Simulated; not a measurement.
# Bi3BaRb2Sb2, r2SCAN: a self-consistent calculation at fixed positions

Program: an electronic-structure code (development build), plane waves with its own PAW datasets. The cell is a stack of two films. It was generated, and needn't be a real material.

## Input

Lengths are in Å, energies in eV and positions fractional. Keys for the starting density, mixing and convergence are left out.

```yaml
crystal:
  lattice:
    - [4.925669, -0.002857, -0.011109]
    - [0.002857, -4.892388, 0.043405]
    - [-0.028037, -0.109547, 12.355689]
  atoms:
    - { symbol: Bi, position: [0.001263, 0.868408, 0.123713] }
    - { symbol: Bi, position: [0.555143, 0.908508, 0.310426] }
    - { symbol: Bi, position: [0.506826, 0.336793, 0.099722] }
    - { symbol: Ba, position: [0.029589, 0.32415, 0.297064] }
    - { symbol: Rb, position: [0.142675, 0.713759, 0.585888] }
    - { symbol: Rb, position: [0.593584, 0.267348, 0.858575] }
    - { symbol: Sb, position: [0.576987, 0.221606, 0.571083] }
    - { symbol: Sb, position: [0.158087, 0.76323, 0.861496] }
kpoints:
  mp_grid: { grid: [4, 4, 2], shift: [0.0, 0.5, 0.5] }
magnetization:
  spin_polarized: false
scf:
  occupations: { method: fermi_dirac }
  lower_state_search: "off"
hamiltonian:
  pseudopotentials: { kind: paw }
  xc: r2scan
basis:
  ecutwfc: 500
```

## Result

- Free energy: -62751.5933 eV per cell, -7843.9492 eV per atom (its zero depends on the PAW datasets)
- Energy extrapolated to zero smearing: -62751.4743 eV per cell
- Valence electrons: 103
- k-points at the start of the run: 16
- Spin: not polarised

Electrons near each atom are the smooth valence density's integral over a sphere (radii in Å: Bi 1.40, Ba 1.40, Rb 1.40, Sb 1.40). The spheres may overlap, only waves up to 11 Å⁻¹ are summed, and the values aren't ionic charges.

| Atom | Electrons |
|---|---|
| Bi 1 | 12.81 |
| Bi 2 | 12.90 |
| Bi 3 | 12.82 |
| Ba 4 | 7.48 |
| Rb 5 | 7.51 |
| Rb 6 | 7.55 |
| Sb 7 | 13.00 |
| Sb 8 | 13.00 |

Long-wave Fourier components of the smooth valence density, as its integral over the cell times exp(-iG·r), in electrons:

| h k l | d, Å | Re | Im |
|---|---|---|---|
| 0 0 1 | 12.354 | 8.17 | -12.4 |
| 0 0 2 | 6.177 | -3.27 | -8.34 |
| 1 0 0 | 4.926 | -10.1 | -2.77 |
| 0 1 0 | 4.892 | 9.66 | -0.84 |
| 1 0 -1 | 4.582 | 0.47 | -6.98 |
| 0 1 1 | 4.576 | -4.11 | -1.22 |
| 1 0 1 | 4.568 | 15.6 | -4.46 |
| 0 1 -1 | 4.521 | -0.90 | 13.8 |
| 0 0 3 | 4.118 | -13.6 | 15.3 |
| 0 1 2 | 3.869 | -15.9 | -4.93 |
| 1 0 -2 | 3.860 | -9.08 | -0.91 |
| 1 0 2 | 3.843 | -0.16 | 1.85 |
| 0 1 -2 | 3.802 | 5.60 | -10.1 |
| 1 1 0 | 3.473 | 17.6 | 30.4 |

This state isn't known to be the ground state.
